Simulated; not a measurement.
# Pb2Mg4Gd4, PBE: a self-consistent calculation at fixed positions

Program: an electronic-structure code (development build), plane waves with its own PAW datasets. The cell is a known structure type with other elements put in, at an estimated volume. It was generated, and needn't be a real material.

## Input

Lengths are in Å, energies in eV and positions fractional. Keys for the starting density, mixing and convergence are left out.

```yaml
crystal:
  lattice:
    - [7.9071, 0.0, 0.0]
    - [0.0, 7.9071, 0.0]
    - [0.0, 0.0, 3.780075]
  atoms:
    - { symbol: Pb, position: [0.0, 0.0, 0.0] }
    - { symbol: Pb, position: [0.5, 0.5, 0.0] }
    - { symbol: Mg, position: [0.3762, 0.8762, 0.0] }
    - { symbol: Mg, position: [0.1238, 0.3762, 0.0] }
    - { symbol: Mg, position: [0.6238, 0.1238, 0.0] }
    - { symbol: Mg, position: [0.8762, 0.6238, 0.0] }
    - { symbol: Gd, position: [0.1746, 0.6746, 0.5] }
    - { symbol: Gd, position: [0.3254, 0.1746, 0.5] }
    - { symbol: Gd, position: [0.8254, 0.3254, 0.5] }
    - { symbol: Gd, position: [0.6746, 0.8254, 0.5] }
kpoints:
  mp_grid: { grid: [3, 3, 5], shift: [0.5, 0.5, 0.5] }
magnetization:
  spin_polarized: false
scf:
  occupations: { method: methfessel_paxton, width: 0.0431 }
  lower_state_search: "off"
hamiltonian:
  pseudopotentials: { kind: paw }
  xc: pbe
basis:
  ecutwfc: 420
```

## Result

- Free energy: -68806.7277 eV per cell, -6880.6728 eV per atom (its zero depends on the PAW datasets)
- Energy extrapolated to zero smearing: -68806.7241 eV per cell
- Valence electrons: 140
- k-points at the start of the run: 9
- Spin: not polarised

Electrons near each atom are the smooth valence density's integral over a sphere (radii in Å: Pb 1.40, Mg 1.40, Gd 1.40). The spheres may overlap, only waves up to 11 Å⁻¹ are summed, and the values aren't ionic charges.

| Atom | Electrons |
|---|---|
| Pb 1 | 12.13 |
| Pb 2 | 12.13 |
| Mg 3 | 9.19 |
| Mg 4 | 9.19 |
| Mg 5 | 9.19 |
| Mg 6 | 9.19 |
| Gd 7 | 15.95 |
| Gd 8 | 15.95 |
| Gd 9 | 15.95 |
| Gd 10 | 15.95 |

Long-wave Fourier components of the smooth valence density, as its integral over the cell times exp(-iG·r), in electrons:

| h k l | d, Å | Re | Im |
|---|---|---|---|
| 1 1 0 | 5.591 | -7.62 | 0.00 |
| 1 -1 0 | 5.591 | -7.62 | 0.00 |
| 0 2 0 | 3.954 | -10.2 | 0.00 |
| 2 0 0 | 3.954 | -10.2 | 0.00 |
| 0 0 1 | 3.780 | -0.19 | 0.00 |
| 1 2 0 | 3.536 | -13.0 | 0.00 |
| 1 -2 0 | 3.536 | 13.0 | 0.00 |
| 2 1 0 | 3.536 | 13.0 | 0.00 |
| 2 -1 0 | 3.536 | -13.0 | 0.00 |
| 1 1 1 | 3.131 | 10.2 | 0.00 |
| 1 1 -1 | 3.131 | 10.2 | 0.00 |
| 1 -1 1 | 3.131 | 10.2 | 0.00 |
| 1 -1 -1 | 3.131 | 10.2 | 0.00 |
| 2 2 0 | 2.796 | 27.5 | 0.00 |

A later search on this cell and these settings reached a state 39 meV per atom lower, so the state above isn't the ground state.
